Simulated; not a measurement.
# Hf5Eu, a composed functional: a self-consistent calculation at fixed positions

Program: an electronic-structure code (development build), plane waves with its own PAW datasets. The cell is a known structure type with other elements put in, at an estimated volume. It was generated, and needn't be a real material.

## Input

Lengths are in Å, energies in eV and positions fractional. Keys for the starting density, mixing and convergence are left out.

```yaml
crystal:
  lattice:
    - [5.760353, 0.0, 0.0]
    - [-2.880176, 4.988614, 0.0]
    - [0.0, 0.0, 4.726258]
  atoms:
    - { symbol: Hf, position: [0.3333, 0.6667, 0.0] }
    - { symbol: Hf, position: [0.6666, 0.3333, 0.0] }
    - { symbol: Eu, position: [0.0, 0.0, 0.0] }
    - { symbol: Hf, position: [0.5, 0.0, 0.5] }
    - { symbol: Hf, position: [0.5, 0.5, 0.5] }
    - { symbol: Hf, position: [0.0, 0.5, 0.5] }
kpoints:
  mp_grid: { grid: [2, 2, 3], shift: [0, 0, 0] }
magnetization:
  spin_polarized: false
scf:
  occupations: { method: fermi_dirac }
hamiltonian:
  pseudopotentials: { kind: paw }
  xc:
    exchange: hjs_pbesol
    correlation: pbesol
    exx: { coeff: 0.278, omega: 0.279 }
basis:
  ecutwfc: 420
```

## Result

The hybrid ran on the mesh above. Its free energy and density were then corrected to a 4×4×4 mesh, by adding the change that a PBEsol run showed between the two meshes.

- Free energy: -86853.7722 eV per cell, -14475.6287 eV per atom (its zero depends on the PAW datasets)
- Valence electrons: 147
- k-points at the start of the run: 6
- Spin: not polarised

Electrons near each atom are the smooth valence density's integral over a sphere (radii in Å: Hf 1.40, Eu 1.40). The spheres may overlap, only waves up to 11 Å⁻¹ are summed, and the values aren't ionic charges.

| Atom | Electrons |
|---|---|
| Hf 1 | 24.23 |
| Hf 2 | 24.23 |
| Eu 3 | 14.62 |
| Hf 4 | 24.30 |
| Hf 5 | 24.30 |
| Hf 6 | 24.30 |

Long-wave Fourier components of the smooth valence density, as its integral over the cell times exp(-iG·r), in electrons:

| h k l | d, Å | Re | Im |
|---|---|---|---|
| 0 1 0 | 4.989 | -30.9 | 0.00 |
| 1 -1 0 | 4.989 | -30.9 | -0.01 |
| 1 0 0 | 4.989 | -30.9 | -0.01 |
| 0 0 1 | 4.726 | -8.65 | 0.00 |
| 0 1 1 | 3.431 | 10.7 | 0.00 |
| 0 1 -1 | 3.431 | 10.7 | 0.00 |
| 1 -1 1 | 3.431 | 10.7 | -0.01 |
| 1 -1 -1 | 3.431 | 10.7 | -0.01 |
| 1 0 1 | 3.431 | 10.7 | -0.01 |
| 1 0 -1 | 3.431 | 10.7 | -0.01 |
| 1 1 0 | 2.880 | 26.0 | 0.01 |
| 1 -2 0 | 2.880 | 26.0 | 0.01 |
| 2 -1 0 | 2.880 | 26.0 | 0.02 |
| 0 2 0 | 2.494 | 37.9 | 0.00 |

This state isn't known to be the ground state.
